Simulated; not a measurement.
# OH, B3LYP: a self-consistent calculation at fixed positions

Program: an electronic-structure code (development build), plane waves with its own PAW datasets. The system is an isolated atom, molecule or cluster in a periodic box.

## Input

Lengths are in Å, energies in eV and positions fractional. Keys for the starting density, mixing and convergence are left out.

```yaml
crystal:
  lattice:
    - [9.954814, 0.0, 0.0]
    - [0.0, 9.684933, 0.0]
    - [0.0, 0.0, 10.702845]
  atoms:
    - { symbol: O, position: [0.5201834, 0.484292998, 0.461358307], spin: 1.0 }
    - { symbol: H, position: [0.4798166, 0.515707002, 0.538641693] }
kpoints:
  mp_grid: { grid: [1, 1, 1], shift: [0, 0, 0] }
magnetization:
  spin_polarized: true
scf:
  occupations: { method: gaussian, width: 0.0108 }
hamiltonian:
  pseudopotentials: { kind: paw }
  xc: b3lyp
basis:
  ecutwfc: 420
```

## Result

- Free energy: -582.5552 eV per cell, -291.2776 eV per atom (its zero depends on the PAW datasets)
- Valence electrons: 7
- k-points at the start of the run: 1
- Spin: collinear
- Total spin moment of the cell: about 1.0 μB

Electrons near each atom are the smooth valence density's integral over a sphere (radii in Å: O 0.95, H 0.66). The spheres may overlap, only waves up to 11 Å⁻¹ are summed, and the values aren't ionic charges. The spin moments are the program's own, from other spheres that don't overlap.

| Atom | Electrons | Spin moment, μB |
|---|---|---|
| O 1 | 5.50 | 0.32 |
| H 2 | 1.05 | -0.01 |

Long-wave Fourier components of the smooth valence density, as its integral over the cell times exp(-iG·r), in electrons:

| h k l | d, Å | Re | Im |
|---|---|---|---|
| 0 0 1 | 10.703 | -6.60 | -1.33 |
| 1 0 0 | 9.955 | -6.70 | 0.70 |
| 0 1 0 | 9.685 | -6.69 | -0.54 |
| 1 0 1 | 7.289 | 6.52 | 0.62 |
| 1 0 -1 | 7.289 | 6.11 | -1.92 |
| 0 1 1 | 7.181 | 6.15 | 1.78 |
| 0 1 -1 | 7.181 | 6.48 | -0.77 |
| 1 1 0 | 6.942 | 6.45 | -0.15 |
| 1 -1 0 | 6.942 | 6.38 | -1.19 |
| 1 1 1 | 5.824 | -6.13 | -1.09 |
| 1 1 -1 | 5.824 | -6.04 | 1.36 |
| 1 -1 1 | 5.824 | -6.37 | -0.09 |
| 1 -1 -1 | 5.824 | -5.66 | 2.32 |
| 0 0 2 | 5.351 | 5.51 | 2.36 |

This state isn't known to be the ground state.
